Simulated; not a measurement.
# SnThNi, PBE: a self-consistent calculation at fixed positions

Program: an electronic-structure code (development build), plane waves with its own PAW datasets. The cell is disordered. It was generated, and needn't be a real material.

## Input

Lengths are in Å, energies in eV and positions fractional. Keys for the starting density, mixing and convergence are left out.

```yaml
crystal:
  lattice:
    - [4.022717, 0.442456, 0.6359]
    - [-0.550979, 3.889863, -0.488635]
    - [-0.134453, -0.631864, 5.03113]
  atoms:
    - { symbol: Sn, position: [0.495219, 0.979119, 0.382022] }
    - { symbol: Th, position: [0.918559, 0.947207, 0.837416] }
    - { symbol: Ni, position: [0.096779, 0.43977, 0.326361] }
kpoints:
  mp_grid: { grid: [5, 5, 4], shift: [0.5, 0.0, 0.5] }
magnetization:
  spin_polarized: false
scf:
  occupations: { method: fermi_dirac }
  lower_state_search: "off"
hamiltonian:
  pseudopotentials: { kind: paw }
  xc: pbe
basis:
  ecutwfc: 420
```

## Result

- Free energy: -25097.4814 eV per cell, -8365.8271 eV per atom (its zero depends on the PAW datasets)
- Energy extrapolated to zero smearing: -25097.4339 eV per cell
- Valence electrons: 44
- k-points at the start of the run: 50
- Spin: not polarised

Electrons near each atom are the smooth valence density's integral over a sphere (radii in Å: Sn 1.40, Th 1.40, Ni 1.38). The spheres may overlap, only waves up to 11 Å⁻¹ are summed, and the values aren't ionic charges.

| Atom | Electrons |
|---|---|
| Sn 1 | 12.43 |
| Th 2 | 8.53 |
| Ni 3 | 17.49 |

Long-wave Fourier components of the smooth valence density, as its integral over the cell times exp(-iG·r), in electrons:

| h k l | d, Å | Re | Im |
|---|---|---|---|
| 0 0 1 | 4.895 | -11.8 | -15.4 |
| 1 0 0 | 4.069 | 7.79 | -6.06 |
| 0 1 0 | 3.841 | 1.17 | -2.44 |
| 0 1 -1 | 3.445 | 7.20 | -7.37 |
| 1 0 1 | 3.305 | -6.08 | 4.04 |
| 1 0 -1 | 2.978 | 11.0 | 6.37 |
| 1 -1 0 | 2.826 | -11.7 | 12.4 |
| 1 1 0 | 2.762 | -18.1 | 4.17 |
| 1 -1 1 | 2.762 | 20.2 | 8.80 |
| 0 1 1 | 2.724 | -2.83 | 10.1 |
| 1 1 -1 | 2.514 | 11.3 | -16.1 |
| 0 0 2 | 2.448 | -7.38 | 18.4 |
| 0 1 -2 | 2.330 | 3.75 | 3.43 |
| 1 1 1 | 2.310 | 10.9 | 15.6 |

This state isn't known to be the ground state.
